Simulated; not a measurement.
# Cu2S2Fe2O2, r2SCAN with spin-orbit coupling: a self-consistent calculation at fixed positions

Program: an electronic-structure code (development build), plane waves with its own PAW datasets. The cell matches entry 7129253 of the Crystallography Open Database, at 1.019 times its volume per atom.

## Input

Lengths are in Å, energies in eV and positions fractional. Keys for the starting density, mixing and convergence are left out.

```yaml
crystal:
  lattice:
    - [3.845831, 0.0, 0.0]
    - [0.0, 3.845831, 0.0]
    - [0.0, 0.0, 8.699131]
  atoms:
    - { symbol: Cu, position: [0.75, 0.25, 0.5], spin: 1, spin_axis: [0.9491, 0.1917, -0.24993] }
    - { symbol: Cu, position: [0.25, 0.75, 0.5], spin: 1, spin_axis: [0.9491, 0.1917, -0.24993] }
    - { symbol: S, position: [0.25, 0.25, 0.3442] }
    - { symbol: S, position: [0.75, 0.75, 0.6558] }
    - { symbol: Fe, position: [0.25, 0.75, 0.0], spin: 4, spin_axis: [0.9491, 0.1917, -0.24993] }
    - { symbol: Fe, position: [0.75, 0.25, 0.0], spin: 4, spin_axis: [0.9491, 0.1917, -0.24993] }
    - { symbol: O, position: [0.25, 0.25, 0.9256] }
    - { symbol: O, position: [0.75, 0.75, 0.0744] }
kpoints:
  mp_grid: { grid: [5, 5, 2], shift: [0.5, 0.5, 0.0] }
magnetization:
  noncollinear: true
  spin_orbit: true
scf:
  occupations: { method: methfessel_paxton, width: 0.1915 }
hamiltonian:
  pseudopotentials: { kind: paw_fr }
  xc: r2scan
basis:
  ecutwfc: 500
```

## Result

- Free energy: -25176.1354 eV per cell, -3147.0169 eV per atom (its zero depends on the PAW datasets)
- Energy extrapolated to zero smearing: -25176.1397 eV per cell
- Valence electrons: 94
- k-points at the start of the run: 26
- Spin: spinor wavefunctions
- Total spin moment of the cell: about (8.3, 1.7, -2.2) μB

Electrons near each atom are the smooth valence density's integral over a sphere (radii in Å: Cu 1.40, S 1.32, Fe 1.40, O 0.95). The spheres may overlap, only waves up to 11 Å⁻¹ are summed, and the values aren't ionic charges. The spin moments are the program's own, under a smooth weight round each atom that overlaps its neighbours', so an atom can show some of a neighbour's spin and they needn't add up to the total.

| Atom | Electrons | Spin moment (x, y, z), μB |
|---|---|---|
| Cu 1 | 18.68 | 0.06, 0.01, -0.01 |
| Cu 2 | 18.68 | 0.06, 0.01, -0.01 |
| S 3 | 5.33 | 0.06, 0.01, -0.02 |
| S 4 | 5.33 | 0.06, 0.01, -0.02 |
| Fe 5 | 15.48 | 3.48, 0.70, -0.92 |
| Fe 6 | 15.48 | 3.48, 0.70, -0.92 |
| O 7 | 5.71 | 0.77, 0.15, -0.20 |
| O 8 | 5.71 | 0.77, 0.15, -0.20 |

Long-wave Fourier components of the smooth valence density, as its integral over the cell times exp(-iG·r), in electrons:

| h k l | d, Å | Re | Im |
|---|---|---|---|
| 0 0 1 | 8.699 | -2.03 | 0.00 |
| 0 0 2 | 4.350 | 62.4 | 0.00 |
| 0 1 1 | 3.517 | -1.00 | 0.00 |
| 0 1 -1 | 3.517 | 1.00 | 0.00 |
| 1 0 1 | 3.517 | -1.00 | 0.00 |
| 1 0 -1 | 3.517 | 1.00 | 0.00 |
| 0 0 3 | 2.900 | -0.14 | 0.00 |
| 0 1 2 | 2.881 | 11.5 | 0.00 |
| 0 1 -2 | 2.881 | -11.5 | 0.00 |
| 1 0 2 | 2.881 | 11.5 | 0.00 |
| 1 0 -2 | 2.881 | -11.5 | 0.00 |
| 1 1 0 | 2.719 | 36.1 | 0.00 |
| 1 -1 0 | 2.719 | -36.1 | 0.00 |
| 1 1 1 | 2.595 | -11.5 | 0.00 |

This state isn't known to be the ground state.
